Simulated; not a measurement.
# Ba2ZnO6, a composed functional: a self-consistent calculation at fixed positions

Program: an electronic-structure code (development build), plane waves with its own PAW datasets. The cell is a crystal's, with a point defect. It was generated, and needn't be a real material.

## Input

Lengths are in Å, energies in eV and positions fractional. Keys for the starting density, mixing and convergence are left out.

```yaml
crystal:
  lattice:
    - [-0.018161, 4.014856, 3.933465]
    - [3.955821, -0.008242, 3.923545]
    - [3.976866, 4.02598, -0.029286]
  atoms:
    - { symbol: Ba, position: [0.207312, 0.258468, 0.259257] }
    - { symbol: Ba, position: [0.710956, 0.743632, 0.765147] }
    - { symbol: Zn, position: [0.54236, 0.513849, 0.451392] }
    - { symbol: O, position: [0.804998, 0.206338, 0.239277] }
    - { symbol: O, position: [0.221197, 0.794074, 0.195287] }
    - { symbol: O, position: [0.22493, 0.753586, 0.791433] }
    - { symbol: O, position: [0.789289, 0.198255, 0.767816] }
    - { symbol: O, position: [0.262363, 0.22746, 0.776818] }
    - { symbol: O, position: [0.81145, 0.750423, 0.191552] }
kpoints:
  mp_grid: { grid: [4, 4, 4], shift: [0.0, 0.5, 0.5] }
magnetization:
  spin_polarized: false
scf:
  occupations: { method: fermi_dirac, width: 0.0214 }
  lower_state_search: "off"
hamiltonian:
  pseudopotentials: { kind: paw }
  xc: { exchange: { pbe: 0.71, b88: 0.29 }, correlation: pbe }
basis:
  ecutwfc: 420
```

## Result

- Free energy: -18632.0374 eV per cell, -2070.2264 eV per atom (its zero depends on the PAW datasets)
- Energy extrapolated to zero smearing: -18632.0260 eV per cell
- Valence electrons: 68
- k-points at the start of the run: 32
- Spin: not polarised

Electrons near each atom are the smooth valence density's integral over a sphere (radii in Å: Ba 1.40, Zn 1.40, O 0.95). The spheres may overlap, only waves up to 11 Å⁻¹ are summed, and the values aren't ionic charges.

| Atom | Electrons |
|---|---|
| Ba 1 | 7.48 |
| Ba 2 | 7.44 |
| Zn 3 | 11.35 |
| O 4 | 5.40 |
| O 5 | 5.33 |
| O 6 | 5.33 |
| O 7 | 5.34 |
| O 8 | 5.35 |
| O 9 | 5.41 |

Long-wave Fourier components of the smooth valence density, as its integral over the cell times exp(-iG·r), in electrons:

| h k l | d, Å | Re | Im |
|---|---|---|---|
| 0 0 1 | 4.620 | -2.34 | -2.62 |
| 1 0 0 | 4.603 | -2.97 | 2.01 |
| 0 1 0 | 4.587 | -4.98 | 1.09 |
| 1 1 1 | 4.575 | -8.04 | 0.66 |
| 1 0 1 | 4.024 | 9.86 | -5.54 |
| 0 1 1 | 3.975 | 8.94 | 5.71 |
| 1 1 0 | 3.943 | 9.12 | -4.01 |
| 1 1 2 | 2.829 | 6.16 | 2.53 |
| 1 -1 0 | 2.827 | 6.92 | -0.18 |
| 0 1 -1 | 2.823 | 6.51 | 0.07 |
| 1 0 -1 | 2.813 | 5.75 | -1.13 |
| 2 1 1 | 2.810 | 5.45 | 0.57 |
| 1 2 1 | 2.786 | 5.47 | 0.40 |
| 1 0 2 | 2.425 | -8.35 | -3.68 |

This state isn't known to be the ground state.
